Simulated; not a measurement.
# Ga2Se4Sb, a composed functional: a self-consistent calculation at fixed positions

Program: an electronic-structure code (development build), plane waves with its own PAW datasets. The cell is a known structure type with other elements put in, then strained and with its atoms displaced. It was generated, and needn't be a real material.

## Input

Lengths are in Å, energies in eV and positions fractional. Keys for the starting density, mixing and convergence are left out.

```yaml
crystal:
  lattice:
    - [-0.046649, 6.001024, 0.130888]
    - [5.730639, -0.046649, -0.105863]
    - [2.941838, 2.853743, -5.317846]
  atoms:
    - { symbol: Ga, position: [0.75084, 0.273285, 0.492722] }
    - { symbol: Se, position: [0.381724, 0.353886, 0.782778] }
    - { symbol: Se, position: [0.639486, 0.091328, 0.256451] }
    - { symbol: Se, position: [0.876315, 0.890052, 0.74943] }
    - { symbol: Se, position: [0.129669, 0.616928, 0.24902] }
    - { symbol: Ga, position: [0.511779, 0.542599, 0.974101] }
    - { symbol: Sb, position: [0.975494, 0.980701, 0.996382] }
kpoints:
  mp_grid: { grid: [4, 4, 4], shift: [0.0, 0.0, 0.0] }
magnetization:
  spin_polarized: false
scf:
  occupations: { method: fermi_dirac }
  lower_state_search: "off"
hamiltonian:
  pseudopotentials: { kind: paw }
  xc: { exchange: r2scan, correlation: pbesol }
basis:
  ecutwfc: 500
```

## Result

- Free energy: -36034.5813 eV per cell, -5147.7973 eV per atom (its zero depends on the PAW datasets)
- Energy extrapolated to zero smearing: -36034.5301 eV per cell
- Valence electrons: 105
- k-points at the start of the run: 36
- Spin: not polarised

Electrons near each atom are the smooth valence density's integral over a sphere (radii in Å: Ga 1.40, Se 1.40, Sb 1.40). The spheres may overlap, only waves up to 11 Å⁻¹ are summed, and the values aren't ionic charges.

| Atom | Electrons |
|---|---|
| Ga 1 | 12.03 |
| Se 2 | 15.18 |
| Se 3 | 15.15 |
| Se 4 | 15.45 |
| Se 5 | 15.22 |
| Ga 6 | 12.12 |
| Sb 7 | 13.52 |

Long-wave Fourier components of the smooth valence density, as its integral over the cell times exp(-iG·r), in electrons:

| h k l | d, Å | Re | Im |
|---|---|---|---|
| 1 0 0 | 5.327 | 1.13 | 14.7 |
| 0 0 1 | 5.324 | 14.4 | 1.27 |
| 1 0 1 | 5.128 | -0.44 | -13.1 |
| 0 1 1 | 5.123 | 3.40 | 13.0 |
| 0 1 0 | 4.968 | 3.05 | -6.95 |
| 1 -1 0 | 4.172 | 11.2 | 4.63 |
| 1 1 1 | 4.112 | 10.3 | 6.58 |
| 1 -1 -1 | 3.380 | 26.1 | -45.2 |
| 1 1 0 | 3.261 | 25.8 | 43.7 |
| 1 1 2 | 3.248 | 23.8 | -43.0 |
| 1 -1 1 | 3.196 | 35.0 | 49.3 |
| 1 0 -1 | 3.116 | -1.80 | -7.09 |
| 0 1 2 | 3.068 | -0.03 | -10.3 |
| 2 0 1 | 2.998 | -16.3 | 9.58 |

This state isn't known to be the ground state.
